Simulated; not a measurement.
# Cr4Sn8, PBE: a self-consistent calculation at fixed positions

Program: an electronic-structure code (development build), plane waves with its own PAW datasets. The cell is strained, with displaced atoms. It was generated, and needn't be a real material.

## Input

Lengths are in Å, energies in eV and positions fractional. Keys for the starting density, mixing and convergence are left out.

```yaml
crystal:
  lattice:
    - [-0.153194, 5.248734, 0.055076]
    - [-0.094505, -2.530594, 9.759754]
    - [4.766745, 2.491226, -0.059801]
  atoms:
    - { symbol: Cr, position: [0.128377, 0.258029, 0.026796] }
    - { symbol: Cr, position: [0.852904, 0.748647, 0.975238] }
    - { symbol: Cr, position: [0.082732, 0.244089, 0.552145] }
    - { symbol: Cr, position: [0.378303, 0.741182, 0.492202] }
    - { symbol: Sn, position: [0.411253, 0.850188, 0.004193] }
    - { symbol: Sn, position: [0.639175, 0.155867, 0.985322] }
    - { symbol: Sn, position: [0.790671, 0.663852, 0.523963] }
    - { symbol: Sn, position: [0.664822, 0.352273, 0.519558] }
    - { symbol: Sn, position: [0.806294, 0.006887, 0.341272] }
    - { symbol: Sn, position: [0.176679, 0.999688, 0.689167] }
    - { symbol: Sn, position: [0.416206, 0.509577, 0.166079] }
    - { symbol: Sn, position: [0.113018, 0.491377, 0.816954] }
kpoints:
  mp_grid: { grid: [4, 2, 4], shift: [0.0, 0.0, 0.5] }
magnetization:
  spin_polarized: false
scf:
  occupations: { method: fermi_dirac }
  lower_state_search: "off"
hamiltonian:
  pseudopotentials: { kind: paw }
  xc: pbe
basis:
  ecutwfc: 420
```

## Result

- Free energy: -61700.7181 eV per cell, -5141.7265 eV per atom (its zero depends on the PAW datasets)
- Energy extrapolated to zero smearing: -61700.5239 eV per cell
- Valence electrons: 168
- k-points at the start of the run: 16
- Spin: not polarised

Electrons near each atom are the smooth valence density's integral over a sphere (radii in Å: Cr 1.40, Sn 1.40). The spheres may overlap, only waves up to 11 Å⁻¹ are summed, and the values aren't ionic charges.

| Atom | Electrons |
|---|---|
| Cr 1 | 13.32 |
| Cr 2 | 13.29 |
| Cr 3 | 13.38 |
| Cr 4 | 13.33 |
| Sn 5 | 12.29 |
| Sn 6 | 12.36 |
| Sn 7 | 12.37 |
| Sn 8 | 12.26 |
| Sn 9 | 12.24 |
| Sn 10 | 12.26 |
| Sn 11 | 12.28 |
| Sn 12 | 12.29 |

Long-wave Fourier components of the smooth valence density, as its integral over the cell times exp(-iG·r), in electrons:

| h k l | d, Å | Re | Im |
|---|---|---|---|
| 0 1 0 | 9.781 | -0.59 | 0.00 |
| 0 2 0 | 4.891 | -19.2 | -1.14 |
| 0 0 1 | 4.835 | 0.44 | 8.33 |
| 1 0 0 | 4.625 | 5.32 | -2.61 |
| 1 -1 0 | 4.554 | 7.69 | 19.3 |
| 0 1 -1 | 4.396 | 2.15 | -0.44 |
| 1 -1 1 | 4.389 | 10.6 | -3.18 |
| 1 0 1 | 4.389 | 9.22 | 9.41 |
| 0 1 1 | 4.276 | 5.95 | -1.51 |
| 1 1 0 | 3.886 | -2.49 | -11.3 |
| 1 -2 0 | 3.764 | -16.3 | -0.30 |
| 1 -2 1 | 3.706 | -6.41 | -9.62 |
| 1 1 1 | 3.705 | -6.57 | 6.47 |
| 0 2 -1 | 3.500 | 1.17 | 5.24 |

This state isn't known to be the ground state.
